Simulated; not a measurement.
# Sb2O6Na, PBE0: a self-consistent calculation at fixed positions

Program: an electronic-structure code (development build), plane waves with its own PAW datasets. The cell is a known structure type with other elements put in, then strained and with its atoms displaced. It was generated, and needn't be a real material.

## Input

Lengths are in Å, energies in eV and positions fractional. Keys for the starting density, mixing and convergence are left out.

```yaml
crystal:
  lattice:
    - [2.725766, 4.597116, -0.175729]
    - [-2.483365, 4.457166, -0.163415]
    - [-0.012492, -0.198651, 5.455242]
  atoms:
    - { symbol: Sb, position: [0.708957, 0.624748, 0.523084] }
    - { symbol: O, position: [0.37688, 0.5999, 0.258349] }
    - { symbol: O, position: [0.00408, 0.388318, 0.291556] }
    - { symbol: O, position: [0.612175, 0.992314, 0.255148] }
    - { symbol: O, position: [0.004364, 0.659443, 0.673124] }
    - { symbol: O, position: [0.700276, 0.346582, 0.709007] }
    - { symbol: O, position: [0.343139, 0.029123, 0.689916] }
    - { symbol: Na, position: [0.945891, 0.038652, 0.994789] }
    - { symbol: Sb, position: [0.361144, 0.310115, 0.51876] }
kpoints:
  mp_grid: { grid: [2, 3, 2], shift: [0, 0, 0] }
magnetization:
  spin_polarized: false
scf:
  occupations: { method: fermi_dirac }
hamiltonian:
  pseudopotentials: { kind: paw }
  xc: pbe0
basis:
  ecutwfc: 420
```

## Result

The hybrid ran on the mesh above. Its free energy and density were then corrected to a 4×4×4 mesh, by adding the change that a PBE run showed between the two meshes.

- Free energy: -17858.6986 eV per cell, -1984.2998 eV per atom (its zero depends on the PAW datasets)
- Valence electrons: 75
- k-points at the start of the run: 8
- Spin: not polarised

Electrons near each atom are the smooth valence density's integral over a sphere (radii in Å: Sb 1.40, O 0.95, Na 1.40). The spheres may overlap, only waves up to 11 Å⁻¹ are summed, and the values aren't ionic charges.

| Atom | Electrons |
|---|---|
| Sb 1 | 14.12 |
| O 2 | 5.47 |
| O 3 | 5.74 |
| O 4 | 5.53 |
| O 5 | 5.86 |
| O 6 | 5.82 |
| O 7 | 5.77 |
| Na 8 | 8.32 |
| Sb 9 | 13.82 |

Long-wave Fourier components of the smooth valence density, as its integral over the cell times exp(-iG·r), in electrons:

| h k l | d, Å | Re | Im |
|---|---|---|---|
| 0 0 1 | 5.444 | -23.9 | 2.37 |
| 1 0 0 | 4.616 | -4.56 | 4.88 |
| 1 1 0 | 4.513 | -7.86 | 0.75 |
| 0 1 0 | 4.407 | -8.22 | -5.21 |
| 1 1 -1 | 3.607 | 16.9 | -0.04 |
| 1 0 -1 | 3.591 | 15.0 | -1.02 |
| 0 1 -1 | 3.485 | 17.1 | -0.41 |
| 1 0 1 | 3.455 | 11.8 | 2.87 |
| 0 1 1 | 3.369 | 19.1 | 1.46 |
| 1 1 1 | 3.355 | 19.8 | 1.73 |
| 0 0 2 | 2.722 | 1.14 | -9.37 |
| 2 1 0 | 2.667 | 13.2 | 1.28 |
| 1 -1 0 | 2.602 | 7.63 | -4.03 |
| 1 2 0 | 2.546 | 6.83 | 1.55 |

This state isn't known to be the ground state.
